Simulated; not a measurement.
# YbOs2Si2, r2SCAN: a self-consistent calculation at fixed positions

Program: an electronic-structure code (development build), plane waves with its own PAW datasets. The cell is strained, with displaced atoms. It was generated, and needn't be a real material.

## Input

Lengths are in Å, energies in eV and positions fractional. Keys for the starting density, mixing and convergence are left out.

```yaml
crystal:
  lattice:
    - [0.068009, 4.147344, 0.049784]
    - [4.094218, 0.068009, -0.005778]
    - [2.087864, 2.049512, -4.514154]
  atoms:
    - { symbol: Yb, position: [0.984645, 0.975766, 0.988368] }
    - { symbol: Os, position: [0.756378, 0.240798, 0.488853] }
    - { symbol: Os, position: [0.278588, 0.751592, 0.4804] }
    - { symbol: Si, position: [0.390429, 0.383175, 0.241544] }
    - { symbol: Si, position: [0.598174, 0.593012, 0.775094] }
kpoints:
  mp_grid: { grid: [5, 5, 4], shift: [0.0, 0.5, 0.0] }
magnetization:
  spin_polarized: false
scf:
  occupations: { method: fermi_dirac, width: 0.0583 }
  lower_state_search: standard
hamiltonian:
  pseudopotentials: { kind: paw }
  xc: r2scan
basis:
  ecutwfc: 500
```

## Result

- Free energy: -37881.5474 eV per cell, -7576.3095 eV per atom (its zero depends on the PAW datasets)
- Energy extrapolated to zero smearing: -37881.5210 eV per cell
- Valence electrons: 64
- k-points at the start of the run: 51
- Spin: not polarised

Electrons near each atom are the smooth valence density's integral over a sphere (radii in Å: Yb 1.40, Os 1.40, Si 1.40). The spheres may overlap, only waves up to 11 Å⁻¹ are summed, and the values aren't ionic charges.

| Atom | Electrons |
|---|---|
| Yb 1 | 22.17 |
| Os 2 | 15.26 |
| Os 3 | 15.29 |
| Si 4 | 4.64 |
| Si 5 | 4.26 |

Long-wave Fourier components of the smooth valence density, as its integral over the cell times exp(-iG·r), in electrons:

| h k l | d, Å | Re | Im |
|---|---|---|---|
| 0 0 1 | 4.535 | -4.42 | -0.99 |
| 1 0 0 | 3.806 | 14.0 | 1.86 |
| 0 1 1 | 3.735 | 15.3 | 4.06 |
| 1 0 1 | 3.735 | 16.6 | 3.17 |
| 0 1 0 | 3.725 | 16.1 | 2.60 |
| 1 1 1 | 2.962 | -0.40 | 5.12 |
| 1 -1 0 | 2.865 | 0.67 | 1.38 |
| 1 1 0 | 2.497 | 28.9 | 2.37 |
| 1 0 -1 | 2.472 | 16.3 | 0.08 |
| 1 1 2 | 2.462 | 27.5 | 7.03 |
| 1 -1 -1 | 2.444 | 28.1 | -5.05 |
| 0 1 2 | 2.436 | 14.0 | 4.11 |
| 0 1 -1 | 2.428 | 13.8 | 1.22 |
| 1 0 2 | 2.414 | 14.1 | 3.34 |

This state isn't known to be the ground state.
